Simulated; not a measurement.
# LiAu, PBE: a self-consistent calculation at fixed positions

Program: an electronic-structure code (development build), plane waves with its own PAW datasets. The cell is a known structure type with other elements put in, then strained and with its atoms displaced. It was generated, and needn't be a real material.

## Input

Lengths are in Å, energies in eV and positions fractional. Keys for the starting density, mixing and convergence are left out.

```yaml
crystal:
  lattice:
    - [3.091791, 0.017831, -0.008736]
    - [0.017831, 3.221241, 5.0e-05]
    - [-0.008736, 5.0e-05, 3.090405]
  atoms:
    - { symbol: Li, position: [0.990345, 0.009531, 0.005923] }
    - { symbol: Au, position: [0.500411, 0.491946, 0.514493] }
kpoints:
  mp_grid: { grid: [6, 6, 6], shift: [0.5, 0.0, 0.0] }
magnetization:
  spin_polarized: false
scf:
  occupations: { method: fermi_dirac }
  lower_state_search: "off"
hamiltonian:
  pseudopotentials: { kind: paw }
  xc: pbe
basis:
  ecutwfc: 420
```

## Result

- Free energy: -13355.1062 eV per cell, -6677.5531 eV per atom (its zero depends on the PAW datasets)
- Energy extrapolated to zero smearing: -13355.0980 eV per cell
- Valence electrons: 22
- k-points at the start of the run: 108
- Spin: not polarised

Electrons near each atom are the smooth valence density's integral over a sphere (radii in Å: Li 1.40, Au 1.40). The spheres may overlap, only waves up to 11 Å⁻¹ are summed, and the values aren't ionic charges.

| Atom | Electrons |
|---|---|
| Li 1 | 2.99 |
| Au 2 | 17.80 |

Long-wave Fourier components of the smooth valence density, as its integral over the cell times exp(-iG·r), in electrons:

| h k l | d, Å | Re | Im |
|---|---|---|---|
| 0 1 0 | 3.221 | -10.5 | -0.76 |
| 1 0 0 | 3.092 | -10.1 | 0.15 |
| 0 0 1 | 3.090 | -10.1 | 1.03 |
| 1 1 0 | 2.243 | 9.97 | 0.41 |
| 0 1 1 | 2.230 | 9.90 | -0.49 |
| 0 1 -1 | 2.230 | 9.82 | 1.14 |
| 1 -1 0 | 2.218 | 9.82 | -0.25 |
| 1 0 -1 | 2.192 | 9.66 | 0.87 |
| 1 0 1 | 2.179 | 9.59 | -0.72 |
| 1 1 -1 | 1.819 | -4.45 | -0.77 |
| 1 1 1 | 1.812 | -4.46 | 0.20 |
| 1 -1 -1 | 1.805 | -4.44 | 0.00 |
| 1 -1 1 | 1.798 | -4.33 | 0.95 |
| 0 2 0 | 1.611 | 5.80 | 0.30 |

This state isn't known to be the ground state.
